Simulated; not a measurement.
# Pt2, PBE: a self-consistent calculation at fixed positions

Program: an electronic-structure code (development build), plane waves with its own PAW datasets. The system is an isolated atom, molecule or cluster in a periodic box.

## Input

Lengths are in Å, energies in eV and positions fractional. Keys for the starting density, mixing and convergence are left out.

```yaml
crystal:
  lattice:
    - [7.817856, 0.0, 0.0]
    - [0.0, 10.263422, 0.0]
    - [0.0, 0.0, 10.432892]
  atoms:
    - { symbol: Pt, position: [0.965869, 0.757302, 0.419388] }
    - { symbol: Pt, position: [0.8858, 0.587245, 0.69969] }
kpoints:
  mp_grid: { grid: [1, 1, 1], shift: [0.0, 0.0, 0.0] }
magnetization:
  spin_polarized: false
scf:
  occupations: { method: fermi_dirac }
  lower_state_search: "off"
hamiltonian:
  pseudopotentials: { kind: paw }
  xc: pbe
basis:
  ecutwfc: 420
```

## Result

- Free energy: -25036.1172 eV per cell, -12518.0586 eV per atom (its zero depends on the PAW datasets)
- Energy extrapolated to zero smearing: -25035.8159 eV per cell
- Valence electrons: 36
- k-points at the start of the run: 1
- Spin: not polarised

Electrons near each atom are the smooth valence density's integral over a sphere (radii in Å: Pt 1.40). The spheres may overlap, only waves up to 11 Å⁻¹ are summed, and the values aren't ionic charges.

| Atom | Electrons |
|---|---|
| Pt 1 | 16.43 |
| Pt 2 | 16.43 |

Long-wave Fourier components of the smooth valence density, as its integral over the cell times exp(-iG·r), in electrons:

| h k l | d, Å | Re | Im |
|---|---|---|---|
| 0 0 1 | 10.433 | -20.5 | 8.03 |
| 0 1 0 | 10.263 | -13.9 | 26.1 |
| 1 0 0 | 7.818 | 28.6 | 14.4 |
| 0 1 1 | 7.316 | 3.51 | -30.6 |
| 0 1 -1 | 7.316 | 4.02 | -3.44 |
| 1 0 1 | 6.256 | -25.5 | -2.35 |
| 1 0 -1 | 6.256 | -9.06 | -10.1 |
| 1 1 0 | 6.219 | -18.3 | 12.9 |
| 1 -1 0 | 6.219 | -0.68 | -30.3 |
| 1 1 1 | 5.342 | 16.5 | -25.1 |
| 1 1 -1 | 5.342 | -2.62 | 0.65 |
| 1 -1 1 | 5.342 | 4.67 | 11.2 |
| 1 -1 -1 | 5.342 | -8.62 | 23.5 |
| 0 0 2 | 5.216 | -4.03 | 3.74 |

This state isn't known to be the ground state.
